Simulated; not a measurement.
# Bi4Cu4S8, a composed functional: a self-consistent calculation at fixed positions

Program: an electronic-structure code (development build), plane waves with its own PAW datasets. The cell is strained, with displaced atoms. It was generated, and needn't be a real material.

## Input

Lengths are in Å, energies in eV and positions fractional. Keys for the starting density, mixing and convergence are left out.

```yaml
crystal:
  lattice:
    - [6.235703, 0.010153, 0.023506]
    - [0.006448, 3.982148, 0.01396]
    - [0.055694, 0.05208, 14.489764]
  atoms:
    - { symbol: Bi, position: [0.228515, 0.259741, 0.064142] }
    - { symbol: Bi, position: [0.275377, 0.772108, 0.559624] }
    - { symbol: Bi, position: [0.713607, 0.246351, 0.44186] }
    - { symbol: Bi, position: [0.771065, 0.731343, 0.92537] }
    - { symbol: Cu, position: [0.236265, 0.263793, 0.822462] }
    - { symbol: Cu, position: [0.255063, 0.725665, 0.324319] }
    - { symbol: Cu, position: [0.743132, 0.255935, 0.678619] }
    - { symbol: Cu, position: [0.7376, 0.75729, 0.172279] }
    - { symbol: S, position: [0.863623, 0.191306, 0.831696] }
    - { symbol: S, position: [0.615838, 0.763158, 0.319369] }
    - { symbol: S, position: [0.383477, 0.253549, 0.671562] }
    - { symbol: S, position: [0.130188, 0.746676, 0.177153] }
    - { symbol: S, position: [0.640805, 0.283261, 0.098352] }
    - { symbol: S, position: [0.896498, 0.764245, 0.597161] }
    - { symbol: S, position: [0.118528, 0.235774, 0.402771] }
    - { symbol: S, position: [0.382708, 0.734087, 0.905179] }
kpoints:
  mp_grid: { grid: [3, 5, 2], shift: [0.0, 0.0, 0.5] }
magnetization:
  spin_polarized: false
scf:
  occupations: { method: fermi_dirac }
  lower_state_search: "off"
hamiltonian:
  pseudopotentials: { kind: paw }
  xc: { exchange: { rpw86: 0.83, pbe: 0.17 }, correlation: lda }
basis:
  ecutwfc: 420
```

## Result

- Free energy: -84435.0250 eV per cell, -5277.1891 eV per atom (its zero depends on the PAW datasets)
- Energy extrapolated to zero smearing: -84435.0120 eV per cell
- Valence electrons: 184
- k-points at the start of the run: 15
- Spin: not polarised

Electrons near each atom are the smooth valence density's integral over a sphere (radii in Å: Bi 1.40, Cu 1.40, S 1.32). The spheres may overlap, only waves up to 11 Å⁻¹ are summed, and the values aren't ionic charges.

| Atom | Electrons |
|---|---|
| Bi 1 | 12.71 |
| Bi 2 | 12.81 |
| Bi 3 | 12.70 |
| Bi 4 | 12.93 |
| Cu 5 | 18.47 |
| Cu 6 | 18.63 |
| Cu 7 | 18.54 |
| Cu 8 | 18.64 |
| S 9 | 5.60 |
| S 10 | 5.42 |
| S 11 | 5.46 |
| S 12 | 5.43 |
| S 13 | 5.41 |
| S 14 | 5.44 |
| S 15 | 5.38 |
| S 16 | 5.44 |

Long-wave Fourier components of the smooth valence density, as the integral over the cell of the density times exp(-iG·r), in electrons:

| h k l | d, Å | Re | Im |
|---|---|---|---|
| 0 0 1 | 14.489 | -0.05 | 0.99 |
| 0 0 2 | 7.245 | -12.0 | 0.50 |
| 1 0 0 | 6.236 | -2.65 | 0.10 |
| 1 0 1 | 5.744 | 0.50 | 4.22 |
| 1 0 -1 | 5.712 | 4.43 | -0.89 |
| 0 0 3 | 4.830 | -4.34 | -0.31 |
| 1 0 2 | 4.744 | 23.9 | 0.90 |
| 1 0 -2 | 4.708 | -23.7 | -2.41 |
| 0 1 0 | 3.982 | -2.87 | 0.01 |
| 0 1 1 | 3.847 | 43.4 | 1.35 |
| 0 1 -1 | 3.833 | -49.1 | -0.69 |
| 1 0 3 | 3.832 | -6.19 | -2.93 |
| 1 0 -3 | 3.804 | -6.60 | -2.97 |
| 0 0 4 | 3.622 | -34.2 | -0.49 |

This state isn't known to be the ground state.
